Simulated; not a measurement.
# NLi3, a composed functional: a self-consistent calculation at fixed positions

Program: an electronic-structure code (development build), plane waves with its own PAW datasets. The cell is strained, with displaced atoms. It was generated, and needn't be a real material.

## Input

Lengths are in Å, energies in eV and positions fractional. Keys for the starting density, mixing and convergence are left out.

```yaml
crystal:
  lattice:
    - [1.805786, 3.164188, -0.015803]
    - [-1.912476, 3.225785, -0.032485]
    - [0.017659, -0.029513, 3.969996]
  atoms:
    - { symbol: "N", position: [0.999647, 0.016257, 0.003764] }
    - { symbol: Li, position: [0.999293, 0.011675, 0.497351] }
    - { symbol: Li, position: [0.325584, 0.334447, 0.020868] }
    - { symbol: Li, position: [0.655666, 0.659929, 0.013306] }
kpoints:
  mp_grid: { grid: [4, 3, 3], shift: [0, 0, 0] }
magnetization:
  spin_polarized: false
scf:
  occupations: { method: methfessel_paxton, width: 0.0512 }
hamiltonian:
  pseudopotentials: { kind: paw }
  xc:
    exchange: pbe
    correlation: pbe
    exx: { coeff: 0.487, omega: 0.335 }
basis:
  ecutwfc: 420
```

## Result

The hybrid ran on the mesh above. Its free energy and density were then corrected to a 6×6×5 mesh, by adding the change that a PBE run showed between the two meshes.

- Free energy: -999.4083 eV per cell, -249.8521 eV per atom (its zero depends on the PAW datasets)
- Valence electrons: 14
- k-points at the start of the run: 19
- Spin: not polarised

Electrons near each atom are the smooth valence density's integral over a sphere (radii in Å: N 1.02, Li 1.40). The spheres may overlap, only waves up to 11 Å⁻¹ are summed, and the values aren't ionic charges.

| Atom | Electrons |
|---|---|
| N 1 | 4.76 |
| Li 2 | 3.18 |
| Li 3 | 3.23 |
| Li 4 | 3.22 |

Long-wave Fourier components of the smooth valence density, as the integral over the cell of the density times exp(-iG·r), in electrons:

| h k l | d, Å | Re | Im |
|---|---|---|---|
| 0 0 1 | 3.970 | 6.64 | -0.60 |
| 0 1 0 | 3.260 | 3.82 | -0.58 |
| 1 1 0 | 3.193 | 3.94 | -0.66 |
| 1 0 0 | 3.167 | 3.79 | -0.10 |
| 0 1 -1 | 2.538 | -0.49 | -0.29 |
| 1 1 -1 | 2.506 | -0.47 | -0.38 |
| 0 1 1 | 2.501 | -0.69 | -0.11 |
| 1 0 -1 | 2.476 | -0.51 | -0.18 |
| 1 0 1 | 2.476 | -0.67 | -0.02 |
| 1 1 1 | 2.470 | -0.42 | -0.23 |
| 0 0 2 | 1.985 | 6.29 | -0.71 |
| 1 2 0 | 1.874 | 5.91 | -0.29 |
| 1 -1 0 | 1.858 | 5.89 | 0.40 |
| 2 1 0 | 1.821 | 5.75 | 0.12 |

This state isn't known to be the ground state.
